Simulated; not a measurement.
# CrRb2F6, PBE: a self-consistent calculation at fixed positions

Program: an electronic-structure code (development build), plane waves with its own PAW datasets. The cell is a slab in vacuum. It was generated, and needn't be a real material.

## Input

Lengths are in Å, energies in eV and positions fractional. Keys for the starting density, mixing and convergence are left out.

```yaml
crystal:
  lattice:
    - [5.955462, 0.0, 0.0]
    - [-2.938173, 5.126601, 0.0]
    - [0.0, 0.0, 13.77477]
  atoms:
    - { symbol: Cr, position: [0.173883, 0.854132, 0.189008] }
    - { symbol: Rb, position: [0.525136, 0.511492, 0.272273] }
    - { symbol: Rb, position: [0.822707, 0.164275, 0.088897] }
    - { symbol: F, position: [0.301327, 0.108499, 0.109703] }
    - { symbol: F, position: [0.073793, 0.993964, 0.252527] }
    - { symbol: F, position: [0.059576, 0.579746, 0.25464] }
    - { symbol: F, position: [0.324855, 0.709952, 0.107789] }
    - { symbol: F, position: [0.448909, 0.997807, 0.248463] }
    - { symbol: F, position: [0.899456, 0.716661, 0.103043] }
kpoints:
  mp_grid: { grid: [4, 4, 1], shift: [0.5, 0.5, 0.0] }
magnetization:
  spin_polarized: false
scf:
  occupations: { method: fermi_dirac }
  lower_state_search: "off"
hamiltonian:
  pseudopotentials: { kind: paw }
  xc: pbe
basis:
  ecutwfc: 420
```

## Result

- Free energy: -14766.3917 eV per cell, -1640.7102 eV per atom (its zero depends on the PAW datasets)
- Energy extrapolated to zero smearing: -14766.2069 eV per cell
- Valence electrons: 74
- k-points at the start of the run: 8
- Spin: not polarised

Electrons near each atom are the smooth valence density's integral over a sphere (radii in Å: Cr 1.40, Rb 1.40, F 0.96). The spheres may overlap, only waves up to 11 Å⁻¹ are summed, and the values aren't ionic charges.

| Atom | Electrons |
|---|---|
| Cr 1 | 18.30 |
| Rb 2 | 7.44 |
| Rb 3 | 7.45 |
| F 4 | 6.80 |
| F 5 | 7.00 |
| F 6 | 6.81 |
| F 7 | 6.72 |
| F 8 | 6.85 |
| F 9 | 6.72 |

Long-wave Fourier components of the smooth valence density, as the integral over the cell of the density times exp(-iG·r), in electrons:

| h k l | d, Å | Re | Im |
|---|---|---|---|
| 0 0 1 | 13.775 | 27.4 | -59.4 |
| 0 0 2 | 6.887 | -28.5 | -32.8 |
| 1 0 0 | 5.167 | 7.70 | -19.0 |
| 1 -1 0 | 5.133 | -8.99 | -19.3 |
| 0 1 0 | 5.127 | 13.2 | 16.3 |
| 1 0 1 | 4.838 | -12.8 | -11.0 |
| 1 0 -1 | 4.838 | 23.0 | 0.54 |
| 1 -1 1 | 4.809 | -23.3 | 1.77 |
| 1 -1 -1 | 4.809 | 12.4 | -12.4 |
| 0 1 1 | 4.805 | 22.4 | -4.93 |
| 0 1 -1 | 4.805 | -6.76 | 16.0 |
| 0 0 3 | 4.592 | -15.8 | 5.71 |
| 1 0 2 | 4.133 | -11.8 | 7.15 |
| 1 0 -2 | 4.133 | 7.70 | 20.7 |

This state isn't known to be the ground state. Spin polarisation was switched off, and a magnetic state may lie much lower.
